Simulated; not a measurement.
# Ir2YO6Er3, r2SCAN: a self-consistent calculation at fixed positions

Program: an electronic-structure code (development build), plane waves with its own PAW datasets. The cell is a known structure type with other elements put in, then strained and with its atoms displaced. It was generated, and needn't be a real material.

## Input

Lengths are in Å, energies in eV and positions fractional. Keys for the starting density, mixing and convergence are left out.

```yaml
crystal:
  lattice:
    - [2.595546, 4.772839, 0.100186]
    - [2.750433, -4.862329, -0.104058]
    - [1.824316, -0.16995, -6.704561]
  atoms:
    - { symbol: Ir, position: [0.335681, 0.665559, 0.997938] }
    - { symbol: Ir, position: [0.675949, 0.340339, 0.987916] }
    - { symbol: "Y", position: [0.99592, 0.003517, 0.995982] }
    - { symbol: O, position: [0.399646, 0.401094, 0.810581] }
    - { symbol: O, position: [0.589312, 0.593582, 0.199024] }
    - { symbol: O, position: [0.72983, 0.057346, 0.830191] }
    - { symbol: O, position: [0.942715, 0.272697, 0.167131] }
    - { symbol: O, position: [0.273732, 0.938203, 0.16683] }
    - { symbol: O, position: [0.055939, 0.723784, 0.837397] }
    - { symbol: Er, position: [0.842344, 0.178333, 0.496261] }
    - { symbol: Er, position: [0.164109, 0.818869, 0.505616] }
    - { symbol: Er, position: [0.500985, 0.490508, 0.502023] }
kpoints:
  mp_grid: { grid: [4, 4, 3], shift: [0.0, 0.0, 0.5] }
magnetization:
  spin_polarized: false
scf:
  occupations: { method: methfessel_paxton, width: 0.1215 }
hamiltonian:
  pseudopotentials: { kind: paw }
  xc: r2scan
basis:
  ecutwfc: 500
```

## Result

- Free energy: -67459.7792 eV per cell, -5621.6483 eV per atom (its zero depends on the PAW datasets)
- Energy extrapolated to zero smearing: -67459.7664 eV per cell
- Valence electrons: 147
- k-points at the start of the run: 26
- Spin: not polarised

Electrons near each atom are the smooth valence density's integral over a sphere (radii in Å: Ir 1.40, Y 1.40, O 0.95, Er 1.40). The spheres may overlap, only waves up to 11 Å⁻¹ are summed, and the values aren't ionic charges.

| Atom | Electrons |
|---|---|
| Ir 1 | 15.94 |
| Ir 2 | 15.94 |
| Y 3 | 9.46 |
| O 4 | 5.74 |
| O 5 | 5.71 |
| O 6 | 5.77 |
| O 7 | 5.75 |
| O 8 | 5.71 |
| O 9 | 5.79 |
| Er 10 | 20.27 |
| Er 11 | 20.25 |
| Er 12 | 20.50 |

Long-wave Fourier components of the smooth valence density, as its integral over the cell times exp(-iG·r), in electrons:

| h k l | d, Å | Re | Im |
|---|---|---|---|
| 0 0 1 | 6.699 | -5.09 | 1.87 |
| 1 -1 0 | 4.812 | -6.72 | 0.34 |
| 0 1 0 | 4.585 | -9.20 | -0.87 |
| 1 0 0 | 4.507 | -4.24 | 0.13 |
| 0 1 1 | 4.329 | -2.64 | 0.67 |
| 1 0 1 | 4.166 | -4.89 | 0.35 |
| 1 -1 -1 | 3.989 | -6.89 | 1.34 |
| 1 -1 1 | 3.833 | -3.84 | 0.86 |
| 1 0 -1 | 3.422 | -4.05 | 0.53 |
| 0 1 -1 | 3.403 | -1.96 | 1.25 |
| 0 0 2 | 3.349 | 57.6 | 1.90 |
| 0 1 2 | 3.105 | -4.25 | -1.44 |
| 1 0 2 | 3.007 | -5.11 | -0.40 |
| 1 -1 -2 | 2.805 | -7.41 | -0.22 |

This state isn't known to be the ground state.
